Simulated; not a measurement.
# MoF6K2Pr, r2SCAN: a self-consistent calculation at fixed positions

Program: an electronic-structure code (development build), plane waves with its own PAW datasets. The cell is a known structure type with other elements put in, at an estimated volume. It was generated, and needn't be a real material.

## Input

Lengths are in Å, energies in eV and positions fractional. Keys for the starting density, mixing and convergence are left out.

```yaml
crystal:
  lattice:
    - [0.0, 4.232654, 4.232654]
    - [4.232654, 0.0, 4.232654]
    - [4.232654, 4.232654, 0.0]
  atoms:
    - { symbol: Mo, position: [0.0, 0.0, 0.0] }
    - { symbol: F, position: [0.7707, 0.2293, 0.2293] }
    - { symbol: F, position: [0.2293, 0.7707, 0.2293] }
    - { symbol: F, position: [0.2293, 0.7707, 0.7707] }
    - { symbol: F, position: [0.7707, 0.2293, 0.7707] }
    - { symbol: F, position: [0.2293, 0.2293, 0.7707] }
    - { symbol: F, position: [0.7707, 0.7707, 0.2293] }
    - { symbol: K, position: [0.25, 0.25, 0.25] }
    - { symbol: K, position: [0.75, 0.75, 0.75] }
    - { symbol: Pr, position: [0.5, 0.5, 0.5] }
kpoints:
  mp_grid: { grid: [4, 4, 4], shift: [0.0, 0.0, 0.0] }
magnetization:
  spin_polarized: false
scf:
  occupations: { method: fermi_dirac, width: 0.0149 }
  lower_state_search: standard
hamiltonian:
  pseudopotentials: { kind: paw }
  xc: r2scan
basis:
  ecutwfc: 500
```

## Result

- Free energy: -19864.9530 eV per cell, -1986.4953 eV per atom (its zero depends on the PAW datasets)
- Energy extrapolated to zero smearing: -19864.9419 eV per cell
- Valence electrons: 87
- k-points at the start of the run: 8
- Spin: not polarised

Electrons near each atom are the smooth valence density's integral over a sphere (radii in Å: Mo 1.40, F 0.96, K 1.40, Pr 1.40). The spheres may overlap, only waves up to 11 Å⁻¹ are summed, and the values aren't ionic charges.

| Atom | Electrons |
|---|---|
| Mo 1 | 13.85 |
| F 2 | 6.82 |
| F 3 | 6.82 |
| F 4 | 6.82 |
| F 5 | 6.82 |
| F 6 | 6.82 |
| F 7 | 6.82 |
| K 8 | 7.84 |
| K 9 | 7.84 |
| Pr 10 | 10.71 |

Long-wave Fourier components of the smooth valence density, as its integral over the cell times exp(-iG·r), in electrons:

| h k l | d, Å | Re | Im |
|---|---|---|---|
| 0 1 0 | 4.887 | 6.81 | 0.00 |
| 1 0 0 | 4.887 | 6.81 | 0.00 |
| 0 0 1 | 4.887 | 6.81 | 0.00 |
| 1 1 1 | 4.887 | 6.81 | 0.00 |
| 0 1 1 | 4.233 | 18.6 | 0.00 |
| 1 0 1 | 4.233 | 18.6 | 0.00 |
| 1 1 0 | 4.233 | 18.6 | 0.00 |
| 1 -1 0 | 2.993 | 13.4 | 0.00 |
| 0 1 -1 | 2.993 | 13.4 | 0.00 |
| 1 0 -1 | 2.993 | 13.4 | 0.00 |
| 1 1 2 | 2.993 | 13.4 | 0.00 |
| 1 2 1 | 2.993 | 13.4 | 0.00 |
| 2 1 1 | 2.993 | 13.4 | 0.00 |
| 0 1 2 | 2.552 | 0.87 | 0.00 |

This state isn't known to be the ground state.
